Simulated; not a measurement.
# Ag2Fe2S4, r2SCAN: a self-consistent calculation at fixed positions

Program: an electronic-structure code (development build), plane waves with its own PAW datasets. The cell is a slab in vacuum. It was generated, and needn't be a real material.

## Input

Lengths are in Å, energies in eV and positions fractional. Keys for the starting density, mixing and convergence are left out.

```yaml
crystal:
  lattice:
    - [5.465952, 0.0, 0.0]
    - [0.057635, 5.508169, 0.0]
    - [0.0, 0.0, 14.055693]
  atoms:
    - { symbol: Ag, position: [0.329349, 0.310443, 0.252178] }
    - { symbol: Ag, position: [0.800985, 0.307589, 0.057291] }
    - { symbol: Fe, position: [0.8266, 0.79698, 0.247481], spin: 4.0 }
    - { symbol: Fe, position: [0.328095, 0.815828, 0.036872], spin: -4.0 }
    - { symbol: S, position: [0.55932, 0.61041, 0.145939] }
    - { symbol: S, position: [0.992689, 0.526903, 0.357498] }
    - { symbol: S, position: [0.042996, 0.030792, 0.145606] }
    - { symbol: S, position: [0.596978, 0.041676, 0.35141] }
kpoints:
  mp_grid: { grid: [4, 3, 1], shift: [0.5, 0.0, 0.0] }
magnetization:
  spin_polarized: true
scf:
  occupations: { method: fermi_dirac, width: 0.1213 }
hamiltonian:
  pseudopotentials: { kind: paw }
  xc: r2scan
basis:
  ecutwfc: 500
```

## Result

- Free energy: -27799.9623 eV per cell, -3474.9953 eV per atom (its zero depends on the PAW datasets)
- Energy extrapolated to zero smearing: -27799.8786 eV per cell
- Valence electrons: 94
- k-points at the start of the run: 6
- Spin: collinear
- Total spin moment of the cell: about -0.8 μB

Electrons near each atom are the smooth valence density's integral over a sphere (radii in Å: Ag 1.40, Fe 1.40, S 1.32). The spheres may overlap, only waves up to 11 Å⁻¹ are summed, and the values aren't ionic charges. The spin moments are the program's own, from other spheres that don't overlap.

| Atom | Electrons | Spin moment, μB |
|---|---|---|
| Ag 1 | 17.96 | -0.04 |
| Ag 2 | 18.01 | -0.01 |
| Fe 3 | 15.40 | 3.41 |
| Fe 4 | 14.95 | -3.31 |
| S 5 | 5.44 | -0.02 |
| S 6 | 5.06 | -0.20 |
| S 7 | 5.41 | -0.01 |
| S 8 | 5.09 | -0.18 |

Long-wave Fourier components of the smooth valence density, as its integral over the cell times exp(-iG·r), in electrons:

| h k l | d, Å | Re | Im |
|---|---|---|---|
| 0 0 1 | 14.056 | 32.4 | -62.8 |
| 0 0 2 | 7.028 | -11.2 | -18.2 |
| 0 1 0 | 5.508 | -1.32 | -2.85 |
| 1 0 0 | 5.466 | -1.80 | 4.67 |
| 0 1 1 | 5.128 | -2.04 | 1.89 |
| 0 1 -1 | 5.128 | 3.98 | -1.96 |
| 1 0 1 | 5.094 | 1.35 | 1.98 |
| 1 0 -1 | 5.094 | -5.06 | 1.13 |
| 0 0 3 | 4.685 | 17.7 | -0.19 |
| 0 1 2 | 4.335 | 0.90 | 1.27 |
| 0 1 -2 | 4.335 | 3.18 | 1.48 |
| 1 0 2 | 4.314 | 2.49 | 1.45 |
| 1 0 -2 | 4.314 | -3.66 | 1.71 |
| 1 1 0 | 3.900 | -0.12 | -0.63 |

This state isn't known to be the ground state.
